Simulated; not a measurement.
# F6CrHg, PBE: a self-consistent calculation at fixed positions

Program: an electronic-structure code (development build), plane waves with its own PAW datasets. The cell is strained, with displaced atoms. It was generated, and needn't be a real material.

## Input

Lengths are in Å, energies in eV and positions fractional. Keys for the starting density, mixing and convergence are left out.

```yaml
crystal:
  lattice:
    - [5.286119, -0.000385, 0.002411]
    - [-2.643393, 4.584821, -0.001401]
    - [0.002458, -3.056624, 4.916633]
  atoms:
    - { symbol: F, position: [0.290704, 0.83899, 0.763123] }
    - { symbol: F, position: [0.923596, 0.184889, 0.793402] }
    - { symbol: F, position: [0.614229, 0.526897, 0.765855] }
    - { symbol: F, position: [0.773977, 0.171853, 0.220595] }
    - { symbol: F, position: [0.061958, 0.824939, 0.195335] }
    - { symbol: F, position: [0.366479, 0.442544, 0.195172] }
    - { symbol: Cr, position: [0.014044, 0.005808, 0.97153], spin: 3, spin_axis: [1.0, -7.0e-05, 0.00046] }
    - { symbol: Hg, position: [0.515448, 0.982186, 0.48239] }
kpoints:
  mp_grid: { grid: [4, 5, 4], shift: [0.5, 0.5, 0.0] }
magnetization:
  noncollinear: true
  spin_orbit: false
scf:
  occupations: { method: fermi_dirac, width: 0.1075 }
hamiltonian:
  pseudopotentials: { kind: paw }
  xc: pbe
basis:
  ecutwfc: 420
```

## Result

- Free energy: -22039.6838 eV per cell, -2754.9605 eV per atom (its zero depends on the PAW datasets)
- Energy extrapolated to zero smearing: -22039.6024 eV per cell
- Valence electrons: 76
- k-points at the start of the run: 40
- Spin: spinor wavefunctions
- Total spin moment of the cell: about (2.0, 0.0, 0.0) μB

Electrons near each atom are the smooth valence density's integral over a sphere (radii in Å: F 0.96, Cr 1.40, Hg 1.40). The spheres may overlap, only waves up to 11 Å⁻¹ are summed, and the values aren't ionic charges. The spin moments are the program's own, under a smooth weight round each atom that overlaps its neighbours', so an atom can show some of a neighbour's spin and they needn't add up to the total.

| Atom | Electrons | Spin moment (x, y, z), μB |
|---|---|---|
| F 1 | 6.61 | 0.01, 0.00, 0.00 |
| F 2 | 6.66 | 0.11, 0.00, 0.00 |
| F 3 | 6.62 | 0.03, 0.00, 0.00 |
| F 4 | 6.61 | 0.02, 0.00, 0.00 |
| F 5 | 6.61 | 0.04, 0.00, 0.00 |
| F 6 | 6.67 | 0.13, 0.00, 0.00 |
| Cr 7 | 13.54 | 2.00, 0.00, 0.00 |
| Hg 8 | 18.34 | -0.04, 0.00, 0.00 |

Long-wave Fourier components of the smooth valence density, as its integral over the cell times exp(-iG·r), in electrons:

| h k l | d, Å | Re | Im |
|---|---|---|---|
| 0 0 1 | 4.917 | 3.48 | 0.78 |
| 0 1 -1 | 4.378 | -1.92 | -2.66 |
| 1 0 0 | 4.374 | -2.79 | 0.66 |
| 1 -1 0 | 4.373 | -4.37 | 4.12 |
| 0 1 0 | 3.893 | 24.5 | -0.23 |
| 1 -1 1 | 3.892 | 25.5 | -1.18 |
| 1 0 -1 | 3.889 | 27.2 | -2.94 |
| 0 1 -2 | 2.873 | 18.6 | -4.98 |
| 1 0 1 | 2.873 | 21.0 | -2.38 |
| 1 -1 -1 | 2.871 | 21.2 | -3.60 |
| 1 -2 1 | 2.646 | 1.25 | -1.37 |
| 1 1 -1 | 2.646 | 3.78 | -2.52 |
| 2 -1 0 | 2.643 | 8.20 | -3.57 |
| 1 -1 2 | 2.481 | -4.47 | -0.32 |

This state isn't known to be the ground state.
